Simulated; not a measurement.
# Cs2RuCl6Na, PBE0: a self-consistent calculation at fixed positions

Program: an electronic-structure code (development build), plane waves with its own PAW datasets. The cell is a known structure type with other elements put in, then strained and with its atoms displaced. It was generated, and needn't be a real material.

## Input

Lengths are in Å, energies in eV and positions fractional. Keys for the starting density, mixing and convergence are left out.

```yaml
crystal:
  lattice:
    - [0.100573, 5.002092, 5.075834]
    - [4.95435, 0.046117, 5.13029]
    - [5.027487, 5.129685, -0.02702]
  atoms:
    - { symbol: Cs, position: [0.753249, 0.718725, 0.734679] }
    - { symbol: Cs, position: [0.227044, 0.2311, 0.274584] }
    - { symbol: Ru, position: [0.012083, 0.995023, 0.999416] }
    - { symbol: Cl, position: [0.769141, 0.739222, 0.255331] }
    - { symbol: Cl, position: [0.242858, 0.219945, 0.770091] }
    - { symbol: Cl, position: [0.16458, 0.800857, 0.795052] }
    - { symbol: Cl, position: [0.784941, 0.206284, 0.234339] }
    - { symbol: Cl, position: [0.780171, 0.242719, 0.728919] }
    - { symbol: Cl, position: [0.229226, 0.819532, 0.175672] }
    - { symbol: Na, position: [0.484117, 0.516207, 0.508881] }
kpoints:
  mp_grid: { grid: [2, 2, 2], shift: [0, 0, 0] }
magnetization:
  spin_polarized: false
scf:
  occupations: { method: fermi_dirac, width: 0.1396 }
hamiltonian:
  pseudopotentials: { kind: paw }
  xc: pbe0
basis:
  ecutwfc: 420
```

## Result

The hybrid ran on the mesh above. Its free energy and density were then corrected to a 3×3×3 mesh, by adding the change that a PBE run showed between the two meshes.

- Free energy: -25209.7511 eV per cell, -2520.9751 eV per atom (its zero depends on the PAW datasets)
- Valence electrons: 85
- k-points at the start of the run: 8
- Spin: not polarised

Electrons near each atom are the smooth valence density's integral over a sphere (radii in Å: Cs 1.40, Ru 1.40, Cl 1.28, Na 1.40). The spheres may overlap, only waves up to 11 Å⁻¹ are summed, and the values aren't ionic charges.

| Atom | Electrons |
|---|---|
| Cs 1 | 6.70 |
| Cs 2 | 6.71 |
| Ru 3 | 16.02 |
| Cl 4 | 6.27 |
| Cl 5 | 6.31 |
| Cl 6 | 6.61 |
| Cl 7 | 6.39 |
| Cl 8 | 6.29 |
| Cl 9 | 6.63 |
| Na 10 | 8.28 |

Long-wave Fourier components of the smooth valence density, as its integral over the cell times exp(-iG·r), in electrons:

| h k l | d, Å | Re | Im |
|---|---|---|---|
| 0 0 1 | 5.898 | 8.75 | 0.90 |
| 1 1 1 | 5.858 | 10.2 | 0.35 |
| 0 1 0 | 5.782 | 12.1 | 0.49 |
| 1 0 0 | 5.700 | 13.8 | -0.97 |
| 1 1 0 | 5.116 | 20.0 | -5.19 |
| 1 0 1 | 5.040 | 20.8 | -4.44 |
| 0 1 1 | 4.938 | 21.5 | 0.58 |
| 0 1 -1 | 3.620 | 19.0 | 4.17 |
| 1 1 2 | 3.591 | 18.2 | -3.30 |
| 1 2 1 | 3.564 | 17.4 | -0.91 |
| 2 1 1 | 3.562 | 16.9 | 2.45 |
| 1 0 -1 | 3.543 | 18.0 | -4.04 |
| 1 -1 0 | 3.467 | 19.2 | -4.42 |
| 1 1 -1 | 3.090 | 6.20 | -1.30 |

This state isn't known to be the ground state.
